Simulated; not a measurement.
# PRb, r2SCAN50: a self-consistent calculation at fixed positions

Program: an electronic-structure code (development build), plane waves with its own PAW datasets. The system is an isolated atom, molecule or cluster in a periodic box.

## Input

Lengths are in Å, energies in eV and positions fractional. Keys for the starting density, mixing and convergence are left out.

```yaml
crystal:
  lattice:
    - [9.421623, 0.0, 0.0]
    - [0.0, 10.687209, 0.0]
    - [0.0, 0.0, 11.68793]
  atoms:
    - { symbol: P, position: [0.534418691, 0.414079444, 0.625432535], spin: 2.0 }
    - { symbol: Rb, position: [0.465581309, 0.585920556, 0.374567465] }
kpoints:
  mp_grid: { grid: [1, 1, 1], shift: [0, 0, 0] }
magnetization:
  spin_polarized: true
scf:
  occupations: { method: fermi_dirac }
hamiltonian:
  pseudopotentials: { kind: paw }
  xc: r2scan50
basis:
  ecutwfc: 500
```

## Result

- Free energy: -4033.5796 eV per cell, -2016.7898 eV per atom (its zero depends on the PAW datasets)
- Energy extrapolated to zero smearing: -4033.5796 eV per cell
- Valence electrons: 14
- k-points at the start of the run: 1
- Spin: collinear
- Total spin moment of the cell: about 2.0 μB

Electrons near each atom are the smooth valence density's integral over a sphere (radii in Å: P 1.39, Rb 1.40). The spheres may overlap, only waves up to 11 Å⁻¹ are summed, and the values aren't ionic charges. The spin moments are the program's own, from other spheres that don't overlap.

| Atom | Electrons | Spin moment, μB |
|---|---|---|
| P 1 | 3.92 | 1.52 |
| Rb 2 | 7.43 | -0.01 |

Long-wave Fourier components of the smooth valence density, as its integral over the cell times exp(-iG·r), in electrons:

| h k l | d, Å | Re | Im |
|---|---|---|---|
| 0 0 1 | 11.688 | -9.30 | -1.87 |
| 0 1 0 | 10.687 | -11.2 | 1.35 |
| 1 0 0 | 9.422 | -12.4 | -0.56 |
| 0 1 1 | 7.887 | 11.9 | 0.66 |
| 0 1 -1 | 7.887 | 3.04 | -2.67 |
| 1 0 1 | 7.335 | 6.47 | 2.31 |
| 1 0 -1 | 7.335 | 10.1 | -1.47 |
| 1 1 0 | 7.067 | 11.3 | -0.86 |
| 1 -1 0 | 7.067 | 8.64 | 1.86 |
| 1 1 1 | 6.048 | -10.0 | -1.23 |
| 1 1 -1 | 6.048 | -4.99 | 2.50 |
| 1 -1 1 | 6.048 | -0.42 | -2.81 |
| 1 -1 -1 | 6.048 | -11.2 | 0.09 |
| 0 0 2 | 5.844 | 0.07 | 2.85 |

This state isn't known to be the ground state.
